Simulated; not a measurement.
# Ge4Zr2, LDA: a self-consistent calculation at fixed positions

Program: an electronic-structure code (development build), plane waves with its own PAW datasets. The cell is a slab in vacuum. It was generated, and needn't be a real material.

## Input

Lengths are in Å, energies in eV and positions fractional. Keys for the starting density, mixing and convergence are left out.

```yaml
crystal:
  lattice:
    - [3.753182, 0.0, 0.0]
    - [0.108672, 15.443971, 0.0]
    - [0.0, 0.0, 12.280798]
  atoms:
    - { symbol: Ge, position: [0.963253, 0.35028, 0.113672] }
    - { symbol: Ge, position: [0.930077, 0.848143, 0.12834] }
    - { symbol: Zr, position: [0.455202, 0.479188, 0.080234] }
    - { symbol: Zr, position: [0.905551, 0.188773, 0.011099] }
    - { symbol: Ge, position: [0.959904, 0.633149, 0.024342] }
    - { symbol: Ge, position: [0.426481, 0.024398, 0.062477] }
kpoints:
  mp_grid: { grid: [5, 2, 1], shift: [0.0, 0.0, 0.0] }
magnetization:
  spin_polarized: false
scf:
  occupations: { method: fermi_dirac, width: 0.0317 }
  lower_state_search: "off"
hamiltonian:
  pseudopotentials: { kind: paw }
  xc: lda
basis:
  ecutwfc: 420
```

## Result

- Free energy: -25005.6900 eV per cell, -4167.6150 eV per atom (its zero depends on the PAW datasets)
- Energy extrapolated to zero smearing: -25005.6675 eV per cell
- Valence electrons: 80
- k-points at the start of the run: 6
- Spin: not polarised

Electrons near each atom are the smooth valence density's integral over a sphere (radii in Å: Ge 1.40, Zr 1.40). The spheres may overlap, only waves up to 11 Å⁻¹ are summed, and the values aren't ionic charges.

| Atom | Electrons |
|---|---|
| Ge 1 | 12.83 |
| Ge 2 | 12.26 |
| Zr 3 | 9.78 |
| Zr 4 | 9.73 |
| Ge 5 | 12.46 |
| Ge 6 | 12.43 |

Long-wave Fourier components of the smooth valence density, as its integral over the cell times exp(-iG·r), in electrons:

| h k l | d, Å | Re | Im |
|---|---|---|---|
| 0 1 0 | 15.444 | -2.91 | -4.02 |
| 0 0 1 | 12.281 | 67.0 | -32.3 |
| 0 1 1 | 9.612 | -2.78 | -3.24 |
| 0 1 -1 | 9.612 | -2.67 | -4.95 |
| 0 2 0 | 7.722 | 5.40 | 3.26 |
| 0 2 1 | 6.537 | 19.3 | -6.12 |
| 0 2 -1 | 6.537 | -8.47 | -0.33 |
| 0 0 2 | 6.140 | 37.1 | -47.4 |
| 0 1 2 | 5.706 | -3.05 | -2.28 |
| 0 1 -2 | 5.706 | -1.25 | -5.31 |
| 0 3 0 | 5.148 | 4.30 | 1.39 |
| 0 2 2 | 4.806 | 22.0 | -23.6 |
| 0 2 -2 | 4.806 | -12.4 | -11.0 |
| 0 3 1 | 4.748 | 2.79 | 1.58 |

This state isn't known to be the ground state.
